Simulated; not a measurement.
# Ca2Si4O10, PBE: a self-consistent calculation at fixed positions

Program: an electronic-structure code (development build), plane waves with its own PAW datasets. The cell is strained, with displaced atoms. It was generated, and needn't be a real material.

## Input

Lengths are in Å, energies in eV and positions fractional. Keys for the starting density, mixing and convergence are left out.

```yaml
crystal:
  lattice:
    - [-6.546868, 0.022147, 0.030694]
    - [-1.248049, -4.2104, 2.920321]
    - [-1.276454, 4.190977, 2.880203]
  atoms:
    - { symbol: Ca, position: [0.78719, 0.793928, 0.636687] }
    - { symbol: Ca, position: [0.282481, 0.168681, 0.337723] }
    - { symbol: Si, position: [0.514857, 0.497869, 0.009987] }
    - { symbol: Si, position: [0.003517, 0.49358, 0.999234] }
    - { symbol: Si, position: [0.250991, 0.826722, 0.693063] }
    - { symbol: Si, position: [0.719891, 0.205552, 0.32688] }
    - { symbol: O, position: [0.253222, 0.445411, 0.041403] }
    - { symbol: O, position: [0.76016, 0.535149, 0.928266] }
    - { symbol: O, position: [0.104824, 0.118854, 0.772801] }
    - { symbol: O, position: [0.394661, 0.746832, 0.398004] }
    - { symbol: O, position: [0.904625, 0.868489, 0.201256] }
    - { symbol: O, position: [0.580481, 0.24559, 0.629669] }
    - { symbol: O, position: [0.59964, 0.210773, 0.117349] }
    - { symbol: O, position: [0.881269, 0.422651, 0.311202] }
    - { symbol: O, position: [0.373882, 0.812449, 0.921887] }
    - { symbol: O, position: [0.098985, 0.592585, 0.67033] }
kpoints:
  mp_grid: { grid: [3, 4, 4], shift: [0.5, 0.0, 0.5] }
magnetization:
  spin_polarized: false
scf:
  occupations: { method: fermi_dirac }
  lower_state_search: "off"
hamiltonian:
  pseudopotentials: { kind: paw }
  xc: pbe
basis:
  ecutwfc: 420
```

## Result

- Free energy: -11868.4095 eV per cell, -741.7756 eV per atom (its zero depends on the PAW datasets)
- Energy extrapolated to zero smearing: -11868.4095 eV per cell
- Valence electrons: 96
- k-points at the start of the run: 24
- Spin: not polarised

Electrons near each atom are the smooth valence density's integral over a sphere (radii in Å: Ca 1.40, Si 1.40, O 0.95). The spheres may overlap, only waves up to 11 Å⁻¹ are summed, and the values aren't ionic charges.

| Atom | Electrons |
|---|---|
| Ca 1 | 8.86 |
| Ca 2 | 8.77 |
| Si 3 | 5.91 |
| Si 4 | 6.21 |
| Si 5 | 8.46 |
| Si 6 | 7.53 |
| O 7 | 5.94 |
| O 8 | 6.01 |
| O 9 | 6.03 |
| O 10 | 6.02 |
| O 11 | 5.86 |
| O 12 | 5.93 |
| O 13 | 6.07 |
| O 14 | 5.91 |
| O 15 | 5.91 |
| O 16 | 5.88 |

Long-wave Fourier components of the smooth valence density, as its integral over the cell times exp(-iG·r), in electrons:

| h k l | d, Å | Re | Im |
|---|---|---|---|
| 1 0 0 | 5.990 | -0.01 | -1.20 |
| 0 1 0 | 4.788 | -5.61 | 0.36 |
| 0 0 1 | 4.745 | 2.30 | -0.19 |
| 1 0 1 | 4.536 | -0.77 | 2.62 |
| 1 1 0 | 4.535 | -5.27 | 1.72 |
| 0 1 -1 | 4.200 | 2.33 | -0.80 |
| 1 -1 1 | 3.456 | 0.27 | 2.56 |
| 1 1 -1 | 3.423 | 2.45 | -1.45 |
| 1 -1 0 | 3.256 | -2.43 | -7.70 |
| 1 0 -1 | 3.228 | -1.57 | -3.62 |
| 1 1 1 | 3.151 | 4.88 | -0.85 |
| 2 0 1 | 3.035 | 14.7 | -1.03 |
| 2 1 0 | 3.024 | -16.1 | -0.57 |
| 2 0 0 | 2.995 | -10.2 | 5.87 |

This state isn't known to be the ground state.
